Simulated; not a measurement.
# KAlS2O8, LDA: a self-consistent calculation at fixed positions

Program: an electronic-structure code (development build), plane waves with its own PAW datasets. The cell is strained, with displaced atoms. It was generated, and needn't be a real material.

## Input

Lengths are in Å, energies in eV and positions fractional. Keys for the starting density, mixing and convergence are left out.

```yaml
crystal:
  lattice:
    - [4.727021, -0.001788, 0.01208]
    - [-2.365059, 4.095916, 0.020469]
    - [0.020432, 0.051775, 8.026994]
  atoms:
    - { symbol: K, position: [0.979859, 0.988224, 0.995458] }
    - { symbol: Al, position: [0.98589, 0.99351, 0.505656] }
    - { symbol: S, position: [0.349028, 0.74028, 0.198844] }
    - { symbol: S, position: [0.689575, 0.363638, 0.763133] }
    - { symbol: O, position: [0.335125, 0.697986, 0.023558] }
    - { symbol: O, position: [0.663806, 0.324118, 0.957402] }
    - { symbol: O, position: [0.319384, 0.368218, 0.316137] }
    - { symbol: O, position: [0.658092, 0.986103, 0.308064] }
    - { symbol: O, position: [0.986914, 0.665358, 0.316978] }
    - { symbol: O, position: [0.367072, 0.343278, 0.688229] }
    - { symbol: O, position: [0.0169, 0.684489, 0.662793] }
    - { symbol: O, position: [0.645784, 0.985514, 0.693462] }
kpoints:
  mp_grid: { grid: [5, 5, 3], shift: [0.5, 0.0, 0.5] }
magnetization:
  spin_polarized: false
scf:
  occupations: { method: fermi_dirac, width: 0.0251 }
  lower_state_search: "off"
hamiltonian:
  pseudopotentials: { kind: paw }
  xc: lda
basis:
  ecutwfc: 420
```

## Result

- Free energy: -8182.6489 eV per cell, -681.8874 eV per atom (its zero depends on the PAW datasets)
- Energy extrapolated to zero smearing: -8182.6489 eV per cell
- Valence electrons: 72
- k-points at the start of the run: 38
- Spin: not polarised

Electrons near each atom are the smooth valence density's integral over a sphere (radii in Å: K 1.40, Al 1.40, S 1.32, O 0.95). The spheres may overlap, only waves up to 11 Å⁻¹ are summed, and the values aren't ionic charges.

| Atom | Electrons |
|---|---|
| K 1 | 7.90 |
| Al 2 | 1.88 |
| S 3 | 7.58 |
| S 4 | 7.30 |
| O 5 | 5.90 |
| O 6 | 5.71 |
| O 7 | 5.46 |
| O 8 | 5.67 |
| O 9 | 5.49 |
| O 10 | 5.70 |
| O 11 | 5.61 |
| O 12 | 5.53 |

Long-wave Fourier components of the smooth valence density, as the integral over the cell of the density times exp(-iG·r), in electrons:

| h k l | d, Å | Re | Im |
|---|---|---|---|
| 0 0 1 | 8.026 | 5.13 | 0.86 |
| 1 -1 0 | 4.095 | -2.89 | -0.36 |
| 0 1 0 | 4.095 | 0.08 | 3.53 |
| 1 0 0 | 4.093 | -2.61 | 0.99 |
| 0 0 2 | 4.013 | -10.3 | -0.38 |
| 0 1 1 | 3.667 | 9.63 | -0.57 |
| 1 0 1 | 3.662 | -7.30 | -0.79 |
| 1 -1 -1 | 3.651 | -8.91 | 0.48 |
| 1 -1 1 | 3.645 | 6.63 | 1.55 |
| 1 0 -1 | 3.630 | 5.65 | 1.91 |
| 0 1 -1 | 3.629 | -4.91 | 0.81 |
| 0 1 2 | 2.885 | 8.12 | -0.21 |
| 1 0 2 | 2.881 | 0.48 | -0.13 |
| 1 -1 -2 | 2.869 | 0.33 | -2.06 |

This state isn't known to be the ground state.
